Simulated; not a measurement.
# Cd4As6Tb2, r2SCAN: a self-consistent calculation at fixed positions

Program: an electronic-structure code (development build), plane waves with its own PAW datasets. The cell is a known structure type with other elements put in, then strained and with its atoms displaced. It was generated, and needn't be a real material.

## Input

Lengths are in Å, energies in eV and positions fractional. Keys for the starting density, mixing and convergence are left out.

```yaml
crystal:
  lattice:
    - [4.031925, 4.68675, 0.027991]
    - [4.096093, -4.743265, 0.069762]
    - [1.442782, 0.0241, -7.644383]
  atoms:
    - { symbol: Cd, position: [0.123833, 0.860577, 0.983941] }
    - { symbol: Cd, position: [0.794928, 0.159221, 0.502446] }
    - { symbol: Cd, position: [0.635551, 0.349579, 0.943787] }
    - { symbol: Cd, position: [0.352167, 0.625198, 0.393788] }
    - { symbol: As, position: [0.155731, 0.069307, 0.701029] }
    - { symbol: As, position: [0.09157, 0.155282, 0.202786] }
    - { symbol: As, position: [0.016897, 0.459065, 0.959933] }
    - { symbol: As, position: [0.432892, 0.049738, 0.414669] }
    - { symbol: As, position: [0.39675, 0.286484, 0.197871] }
    - { symbol: As, position: [0.301416, 0.376549, 0.710384] }
    - { symbol: Tb, position: [0.617095, 0.837769, 0.930674] }
    - { symbol: Tb, position: [0.874538, 0.577954, 0.451175] }
kpoints:
  mp_grid: { grid: [3, 3, 3], shift: [0.5, 0.0, 0.5] }
magnetization:
  spin_polarized: false
scf:
  occupations: { method: fermi_dirac }
  lower_state_search: standard
hamiltonian:
  pseudopotentials: { kind: paw }
  xc: r2scan
basis:
  ecutwfc: 500
```

## Result

- Free energy: -82155.2835 eV per cell, -6846.2736 eV per atom (its zero depends on the PAW datasets)
- Energy extrapolated to zero smearing: -82154.9953 eV per cell
- Valence electrons: 208
- k-points at the start of the run: 14
- Spin: not polarised

Electrons near each atom are the smooth valence density's integral over a sphere (radii in Å: Cd 1.40, As 1.40, Tb 1.40). The spheres may overlap, only waves up to 11 Å⁻¹ are summed, and the values aren't ionic charges.

| Atom | Electrons |
|---|---|
| Cd 1 | 19.02 |
| Cd 2 | 18.97 |
| Cd 3 | 19.12 |
| Cd 4 | 18.85 |
| As 5 | 14.59 |
| As 6 | 14.71 |
| As 7 | 14.15 |
| As 8 | 14.36 |
| As 9 | 15.17 |
| As 10 | 14.47 |
| Tb 11 | 16.74 |
| Tb 12 | 16.83 |

Long-wave Fourier components of the smooth valence density, as its integral over the cell times exp(-iG·r), in electrons:

| h k l | d, Å | Re | Im |
|---|---|---|---|
| 0 0 1 | 7.661 | 4.37 | -4.22 |
| 0 1 0 | 6.148 | -1.00 | -28.4 |
| 1 0 0 | 6.057 | -0.41 | -19.9 |
| 0 1 1 | 5.125 | -1.92 | 8.54 |
| 1 0 1 | 5.104 | -2.29 | 5.35 |
| 1 -1 0 | 4.715 | 1.70 | -11.3 |
| 0 1 -1 | 4.521 | 0.56 | 5.23 |
| 1 0 -1 | 4.463 | 12.5 | -8.49 |
| 1 -1 1 | 4.031 | 10.5 | -14.2 |
| 1 1 0 | 4.002 | 4.52 | -3.41 |
| 1 -1 -1 | 4.000 | 11.5 | -23.6 |
| 1 1 1 | 3.831 | 2.05 | -2.39 |
| 0 0 2 | 3.830 | 43.1 | 35.9 |
| 1 0 2 | 3.459 | -9.82 | 26.1 |

This state isn't known to be the ground state.
